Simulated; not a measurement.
# SnMg, PBE: a self-consistent calculation at fixed positions

Program: an electronic-structure code (development build), plane waves with its own PAW datasets. The cell is a crystal's, with a point defect. It was generated, and needn't be a real material.

## Input

Lengths are in Å, energies in eV and positions fractional. Keys for the starting density, mixing and convergence are left out.

```yaml
crystal:
  lattice:
    - [-0.018187, 3.237548, 3.22588]
    - [3.224906, 0.011129, 3.196564]
    - [3.231588, 3.214913, 0.004448]
  atoms:
    - { symbol: Sn, position: [0.948103, 0.029182, 0.0148] }
    - { symbol: Mg, position: [0.641573, 0.472026, 0.440601] }
kpoints:
  mp_grid: { grid: [5, 5, 5], shift: [0.5, 0.0, 0.5] }
magnetization:
  spin_polarized: false
scf:
  occupations: { method: fermi_dirac }
  lower_state_search: "off"
hamiltonian:
  pseudopotentials: { kind: paw }
  xc: pbe
basis:
  ecutwfc: 420
```

## Result

- Free energy: -7947.3171 eV per cell, -3973.6586 eV per atom (its zero depends on the PAW datasets)
- Energy extrapolated to zero smearing: -7947.2930 eV per cell
- Valence electrons: 24
- k-points at the start of the run: 63
- Spin: not polarised

Electrons near each atom are the smooth valence density's integral over a sphere (radii in Å: Sn 1.40, Mg 1.40). The spheres may overlap, only waves up to 11 Å⁻¹ are summed, and the values aren't ionic charges.

| Atom | Electrons |
|---|---|
| Sn 1 | 12.14 |
| Mg 2 | 8.80 |

Long-wave Fourier components of the smooth valence density, as its integral over the cell times exp(-iG·r), in electrons:

| h k l | d, Å | Re | Im |
|---|---|---|---|
| 1 0 0 | 3.748 | 4.29 | 9.13 |
| 1 1 1 | 3.720 | 2.31 | 3.06 |
| 0 0 1 | 3.713 | 2.37 | -3.70 |
| 0 1 0 | 3.703 | 1.82 | -3.09 |
| 0 1 1 | 3.237 | 14.4 | 1.46 |
| 1 0 1 | 3.220 | 14.6 | -1.62 |
| 1 1 0 | 3.209 | 13.9 | -3.54 |
| 1 0 -1 | 2.288 | 7.51 | -3.42 |
| 1 -1 0 | 2.287 | 8.39 | -2.44 |
| 2 1 1 | 2.285 | 7.79 | -3.60 |
| 1 1 2 | 2.279 | 12.3 | -0.06 |
| 1 2 1 | 2.270 | 12.1 | -1.82 |
| 0 1 -1 | 2.261 | 12.1 | -1.76 |
| 1 -1 -1 | 1.958 | 3.46 | 8.59 |

This state isn't known to be the ground state.
